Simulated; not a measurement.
# SRbBiTe2, r2SCAN: a self-consistent calculation at fixed positions

Program: an electronic-structure code (development build), plane waves with its own PAW datasets. The cell is a crystal's, with a point defect. It was generated, and needn't be a real material.

## Input

Lengths are in Å, energies in eV and positions fractional. Keys for the starting density, mixing and convergence are left out.

```yaml
crystal:
  lattice:
    - [0.946878, -4.418975, -0.004569]
    - [0.949455, -2.111662, -3.898072]
    - [9.903207, 4.429474, 0.003653]
  atoms:
    - { symbol: S, position: [0.081913, 0.953466, 0.996903] }
    - { symbol: Rb, position: [0.735139, 0.653336, 0.175996] }
    - { symbol: Bi, position: [0.200824, 0.450066, 0.815966] }
    - { symbol: Te, position: [0.611024, 0.187619, 0.34916] }
    - { symbol: Te, position: [0.425859, 0.743842, 0.631168] }
kpoints:
  mp_grid: { grid: [5, 5, 2], shift: [0.5, 0.0, 0.5] }
magnetization:
  spin_polarized: false
scf:
  occupations: { method: fermi_dirac }
  lower_state_search: "off"
hamiltonian:
  pseudopotentials: { kind: paw }
  xc: r2scan
basis:
  ecutwfc: 500
```

## Result

- Free energy: -30584.2552 eV per cell, -6116.8510 eV per atom (its zero depends on the PAW datasets)
- Energy extrapolated to zero smearing: -30584.1375 eV per cell
- Valence electrons: 62
- k-points at the start of the run: 25
- Spin: not polarised

Electrons near each atom are the smooth valence density's integral over a sphere (radii in Å: S 1.32, Rb 1.40, Bi 1.40, Te 1.40). The spheres may overlap, only waves up to 11 Å⁻¹ are summed, and the values aren't ionic charges.

| Atom | Electrons |
|---|---|
| S 1 | 5.13 |
| Rb 2 | 7.57 |
| Bi 3 | 12.54 |
| Te 4 | 13.98 |
| Te 5 | 13.94 |

Long-wave Fourier components of the smooth valence density, as its integral over the cell times exp(-iG·r), in electrons:

| h k l | d, Å | Re | Im |
|---|---|---|---|
| 0 0 1 | 10.530 | -4.17 | 4.31 |
| 0 0 2 | 5.265 | -12.4 | 2.84 |
| 0 1 0 | 3.896 | -4.95 | 3.38 |
| 1 1 0 | 3.891 | 2.65 | 4.50 |
| 1 0 -1 | 3.884 | -6.92 | -6.83 |
| 0 1 1 | 3.810 | -13.7 | -9.04 |
| 1 1 -1 | 3.805 | -11.7 | 1.40 |
| 1 0 0 | 3.798 | -12.9 | -3.47 |
| 0 1 -1 | 3.515 | 5.89 | 9.10 |
| 1 1 1 | 3.512 | -0.43 | 0.98 |
| 0 0 3 | 3.510 | 8.37 | 1.57 |
| 1 0 -2 | 3.507 | 5.43 | -4.81 |
| 0 1 2 | 3.335 | 33.1 | 3.00 |
| 1 1 -2 | 3.331 | 32.8 | -3.28 |

This state isn't known to be the ground state.
